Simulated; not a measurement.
# Pr3Ga3Mg3, PBEsol +U: a self-consistent calculation at fixed positions

Program: an electronic-structure code (development build), plane waves with its own PAW datasets. The cell is strained, with displaced atoms. It was generated, and needn't be a real material.

## Input

Lengths are in Å, energies in eV and positions fractional. Keys for the starting density, mixing and convergence are left out.

```yaml
crystal:
  lattice:
    - [3.803828, 6.637918, 0.065986]
    - [-3.709534, 6.583477, 0.068366]
    - [-0.001442, 0.046993, 4.66796]
  atoms:
    - { symbol: Pr, position: [0.420484, 0.581366, 0.017932] }
    - { symbol: Pr, position: [0.576514, 0.016445, 0.012067] }
    - { symbol: Pr, position: [0.00928, 0.404678, 0.98635] }
    - { symbol: Ga, position: [0.01655, 0.979922, 0.971194] }
    - { symbol: Ga, position: [0.322906, 0.336137, 0.520046] }
    - { symbol: Ga, position: [0.66928, 0.678556, 0.493926] }
    - { symbol: Mg, position: [0.741956, 0.273861, 0.495499] }
    - { symbol: Mg, position: [0.2566, 0.998556, 0.477565] }
    - { symbol: Mg, position: [0.981886, 0.771228, 0.482019] }
kpoints:
  mp_grid: { grid: [3, 3, 4], shift: [0.5, 0.0, 0.0] }
magnetization:
  spin_polarized: false
scf:
  occupations: { method: fermi_dirac }
hamiltonian:
  pseudopotentials: { kind: paw }
  xc: pbesol
  hubbard:
    projectors: all-electron-ortho-atomic
    sites: [{ species: Ga, l: d, u_eff: 3.84 }]
basis:
  ecutwfc: 420
```

## Result

- Free energy: -37491.7550 eV per cell, -4165.7506 eV per atom (its zero depends on the PAW datasets)
- Energy extrapolated to zero smearing: -37490.9893 eV per cell
- Valence electrons: 108
- k-points at the start of the run: 19
- Spin: not polarised

Electrons near each atom are the smooth valence density's integral over a sphere (radii in Å: Pr 1.40, Ga 1.40, Mg 1.40). The spheres may overlap, only waves up to 11 Å⁻¹ are summed, and the values aren't ionic charges.

| Atom | Electrons |
|---|---|
| Pr 1 | 10.37 |
| Pr 2 | 10.39 |
| Pr 3 | 10.36 |
| Ga 4 | 11.96 |
| Ga 5 | 12.01 |
| Ga 6 | 12.02 |
| Mg 7 | 8.90 |
| Mg 8 | 8.91 |
| Mg 9 | 8.88 |

Eigenvalues of the Hubbard occupation matrices (for one spin):

- Ga 4 3d: 1.00 1.00 1.00 1.00 1.00
- Ga 5 3d: 1.00 1.00 1.00 1.00 1.00
- Ga 6 3d: 1.00 1.00 1.00 1.00 1.00

Long-wave Fourier components of the smooth valence density, as its integral over the cell times exp(-iG·r), in electrons:

| h k l | d, Å | Re | Im |
|---|---|---|---|
| 1 1 0 | 6.609 | 0.11 | -0.08 |
| 1 0 0 | 6.572 | 0.80 | -1.28 |
| 0 1 0 | 6.492 | 1.95 | 0.25 |
| 0 0 1 | 4.667 | -9.80 | -0.33 |
| 1 1 1 | 3.849 | 7.65 | 1.24 |
| 2 1 0 | 3.825 | 13.0 | 1.97 |
| 1 0 1 | 3.822 | 7.69 | 0.14 |
| 0 1 1 | 3.809 | 9.54 | -0.82 |
| 1 0 -1 | 3.789 | 6.04 | -4.89 |
| 1 2 0 | 3.777 | 11.7 | 0.99 |
| 1 1 -1 | 3.777 | 9.75 | 0.71 |
| 0 1 -1 | 3.771 | 4.31 | -0.40 |
| 1 -1 0 | 3.756 | 15.5 | -4.39 |
| 2 2 0 | 3.305 | 6.58 | -0.35 |

This state isn't known to be the ground state.
